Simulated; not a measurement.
# Mn2BrGa, a composed functional: a self-consistent calculation at fixed positions

Program: an electronic-structure code (development build), plane waves with its own PAW datasets. The cell is a known structure type with other elements put in, then strained and with its atoms displaced. It was generated, and needn't be a real material.

## Input

Lengths are in Å, energies in eV and positions fractional. Keys for the starting density, mixing and convergence are left out.

```yaml
crystal:
  lattice:
    - [-0.006235, 3.182176, 3.336707]
    - [3.17212, 0.059423, 3.27105]
    - [3.27064, 3.215038, -0.039097]
  atoms:
    - { symbol: Mn, position: [0.23714, 0.268777, 0.248669] }
    - { symbol: Mn, position: [0.747399, 0.744065, 0.749303] }
    - { symbol: Br, position: [0.027879, 0.966926, 0.038259] }
    - { symbol: Ga, position: [0.49966, 0.486699, 0.510641] }
kpoints:
  mp_grid: { grid: [5, 5, 5], shift: [0.5, 0.0, 0.5] }
magnetization:
  spin_polarized: false
scf:
  occupations: { method: fermi_dirac }
  lower_state_search: "off"
hamiltonian:
  pseudopotentials: { kind: paw }
  xc: { exchange: r2scan, correlation: pbe }
basis:
  ecutwfc: 500
```

## Result

- Free energy: -14383.1217 eV per cell, -3595.7804 eV per atom (its zero depends on the PAW datasets)
- Energy extrapolated to zero smearing: -14382.9830 eV per cell
- Valence electrons: 50
- k-points at the start of the run: 63
- Spin: not polarised

Electrons near each atom are the smooth valence density's integral over a sphere (radii in Å: Mn 1.40, Br 1.40, Ga 1.40). The spheres may overlap, only waves up to 11 Å⁻¹ are summed, and the values aren't ionic charges.

| Atom | Electrons |
|---|---|
| Mn 1 | 14.15 |
| Mn 2 | 14.13 |
| Br 3 | 6.15 |
| Ga 4 | 11.98 |

Long-wave Fourier components of the smooth valence density, as its integral over the cell times exp(-iG·r), in electrons:

| h k l | d, Å | Re | Im |
|---|---|---|---|
| 0 0 1 | 3.803 | -6.35 | -0.23 |
| 1 0 0 | 3.749 | -5.59 | -0.65 |
| 1 1 1 | 3.745 | -5.34 | -0.95 |
| 0 1 0 | 3.652 | -8.13 | -0.01 |
| 1 1 0 | 3.322 | -9.20 | 0.77 |
| 0 1 1 | 3.222 | -9.02 | 0.81 |
| 1 0 1 | 3.168 | -9.24 | -3.07 |
| 1 0 -1 | 2.351 | 26.7 | 1.37 |
| 2 1 1 | 2.303 | 26.1 | 0.72 |
| 1 1 2 | 2.292 | 25.9 | -0.60 |
| 0 1 -1 | 2.283 | 25.7 | 0.93 |
| 1 2 1 | 2.277 | 25.8 | 0.33 |
| 1 -1 0 | 2.227 | 25.1 | 0.42 |
| 1 1 -1 | 2.007 | -6.78 | -0.87 |

This state isn't known to be the ground state.
